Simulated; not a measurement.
# B4Be2W4, r2SCAN: a self-consistent calculation at fixed positions

Program: an electronic-structure code (development build), plane waves with its own PAW datasets. The cell is a known structure type with other elements put in, then strained and with its atoms displaced. It was generated, and needn't be a real material.

## Input

Lengths are in Å, energies in eV and positions fractional. Keys for the starting density, mixing and convergence are left out.

```yaml
crystal:
  lattice:
    - [5.656661, 0.002424, -0.12606]
    - [0.002424, 5.712112, -0.016077]
    - [-0.070053, -0.008934, 3.09875]
  atoms:
    - { symbol: B, position: [0.386148, 0.895526, 0.01785] }
    - { symbol: B, position: [0.098988, 0.394697, 0.004346] }
    - { symbol: B, position: [0.603079, 0.115755, 0.982098] }
    - { symbol: B, position: [0.896561, 0.594833, 0.972918] }
    - { symbol: Be, position: [0.002056, 0.98366, 0.017143] }
    - { symbol: Be, position: [0.488312, 0.50697, 0.012531] }
    - { symbol: W, position: [0.186221, 0.681081, 0.457328] }
    - { symbol: W, position: [0.301551, 0.185475, 0.467444] }
    - { symbol: W, position: [0.814147, 0.312924, 0.509316] }
    - { symbol: W, position: [0.682933, 0.826262, 0.48635] }
kpoints:
  mp_grid: { grid: [3, 3, 6], shift: [0.0, 0.5, 0.0] }
magnetization:
  spin_polarized: false
scf:
  occupations: { method: fermi_dirac, width: 0.0116 }
  lower_state_search: "off"
hamiltonian:
  pseudopotentials: { kind: paw }
  xc: r2scan
basis:
  ecutwfc: 500
```

## Result

- Free energy: -42403.7474 eV per cell, -4240.3747 eV per atom (its zero depends on the PAW datasets)
- Energy extrapolated to zero smearing: -42403.7463 eV per cell
- Valence electrons: 72
- k-points at the start of the run: 28
- Spin: not polarised

Electrons near each atom are the smooth valence density's integral over a sphere (radii in Å: B 1.15, Be 1.31, W 1.40). The spheres may overlap, only waves up to 11 Å⁻¹ are summed, and the values aren't ionic charges.

| Atom | Electrons |
|---|---|
| B 1 | 3.43 |
| B 2 | 3.60 |
| B 3 | 3.38 |
| B 4 | 3.49 |
| Be 5 | 2.44 |
| Be 6 | 2.34 |
| W 7 | 12.95 |
| W 8 | 12.89 |
| W 9 | 12.90 |
| W 10 | 12.82 |

Long-wave Fourier components of the smooth valence density, as its integral over the cell times exp(-iG·r), in electrons:

| h k l | d, Å | Re | Im |
|---|---|---|---|
| 0 1 0 | 5.712 | 0.39 | -0.58 |
| 1 0 0 | 5.652 | 0.78 | -0.63 |
| 1 1 0 | 4.019 | -8.57 | -0.04 |
| 1 -1 0 | 4.016 | -9.07 | 1.29 |
| 0 0 1 | 3.096 | -23.0 | -3.79 |
| 0 2 0 | 2.856 | -15.8 | 0.39 |
| 2 0 0 | 2.826 | -17.2 | -0.85 |
| 1 0 -1 | 2.768 | 2.94 | -0.43 |
| 0 1 -1 | 2.729 | -1.77 | 0.71 |
| 0 1 1 | 2.716 | 0.79 | -0.06 |
| 1 0 1 | 2.666 | -3.23 | 0.07 |
| 1 2 0 | 2.550 | -14.3 | -0.04 |
| 1 -2 0 | 2.548 | 13.9 | 0.92 |
| 2 1 0 | 2.534 | 11.9 | 0.27 |

This state isn't known to be the ground state.
